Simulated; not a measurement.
# Cs2TeBr6, PBE: a self-consistent calculation at fixed positions

Program: an electronic-structure code (development build), plane waves with its own PAW datasets. The cell is a known structure type with other elements put in, then strained and with its atoms displaced. It was generated, and needn't be a real material.

## Input

Lengths are in Å, energies in eV and positions fractional. Keys for the starting density, mixing and convergence are left out.

```yaml
crystal:
  lattice:
    - [0.038639, 5.402167, 5.07797]
    - [5.637324, -0.236, 5.352609]
    - [5.535495, 5.574978, -0.134171]
  atoms:
    - { symbol: Cs, position: [0.203179, 0.197495, 0.311738] }
    - { symbol: Cs, position: [0.709336, 0.763342, 0.781578] }
    - { symbol: Te, position: [0.022747, 0.000683, 0.984959] }
    - { symbol: Br, position: [0.775865, 0.213675, 0.268306] }
    - { symbol: Br, position: [0.283292, 0.700876, 0.242481] }
    - { symbol: Br, position: [0.230792, 0.756933, 0.787526] }
    - { symbol: Br, position: [0.771759, 0.272219, 0.671151] }
    - { symbol: Br, position: [0.215696, 0.271446, 0.749648] }
    - { symbol: Br, position: [0.823149, 0.795963, 0.193449] }
kpoints:
  mp_grid: { grid: [3, 3, 3], shift: [0.5, 0.0, 0.5] }
magnetization:
  spin_polarized: false
scf:
  occupations: { method: fermi_dirac }
  lower_state_search: "off"
hamiltonian:
  pseudopotentials: { kind: paw }
  xc: pbe
basis:
  ecutwfc: 420
```

## Result

- Free energy: -35026.3090 eV per cell, -3891.8121 eV per atom (its zero depends on the PAW datasets)
- Energy extrapolated to zero smearing: -35026.3039 eV per cell
- Valence electrons: 76
- k-points at the start of the run: 14
- Spin: not polarised

Electrons near each atom are the smooth valence density's integral over a sphere (radii in Å: Cs 1.40, Te 1.40, Br 1.40). The spheres may overlap, only waves up to 11 Å⁻¹ are summed, and the values aren't ionic charges.

| Atom | Electrons |
|---|---|
| Cs 1 | 6.71 |
| Cs 2 | 6.69 |
| Te 3 | 14.32 |
| Br 4 | 6.07 |
| Br 5 | 6.02 |
| Br 6 | 6.17 |
| Br 7 | 6.04 |
| Br 8 | 6.17 |
| Br 9 | 6.46 |

Long-wave Fourier components of the smooth valence density, as the integral over the cell of the density times exp(-iG·r), in electrons:

| h k l | d, Å | Re | Im |
|---|---|---|---|
| 0 1 0 | 6.565 | 16.4 | -0.23 |
| 0 0 1 | 6.404 | 12.6 | 1.25 |
| 1 1 1 | 6.195 | 14.7 | -1.59 |
| 1 0 0 | 6.131 | 18.6 | -2.30 |
| 1 0 1 | 5.594 | 11.4 | -2.96 |
| 0 1 1 | 5.566 | 11.3 | 7.63 |
| 1 1 0 | 5.270 | 13.8 | -3.49 |
| 0 1 -1 | 3.988 | 12.2 | 9.35 |
| 1 -1 0 | 3.965 | 12.1 | 3.62 |
| 1 1 2 | 3.926 | 13.0 | -2.35 |
| 1 2 1 | 3.876 | 11.7 | 6.34 |
| 1 0 -1 | 3.779 | 10.6 | -0.48 |
| 2 1 1 | 3.700 | 11.9 | 1.72 |
| 1 -1 1 | 3.445 | 12.5 | -0.65 |

This state isn't known to be the ground state.
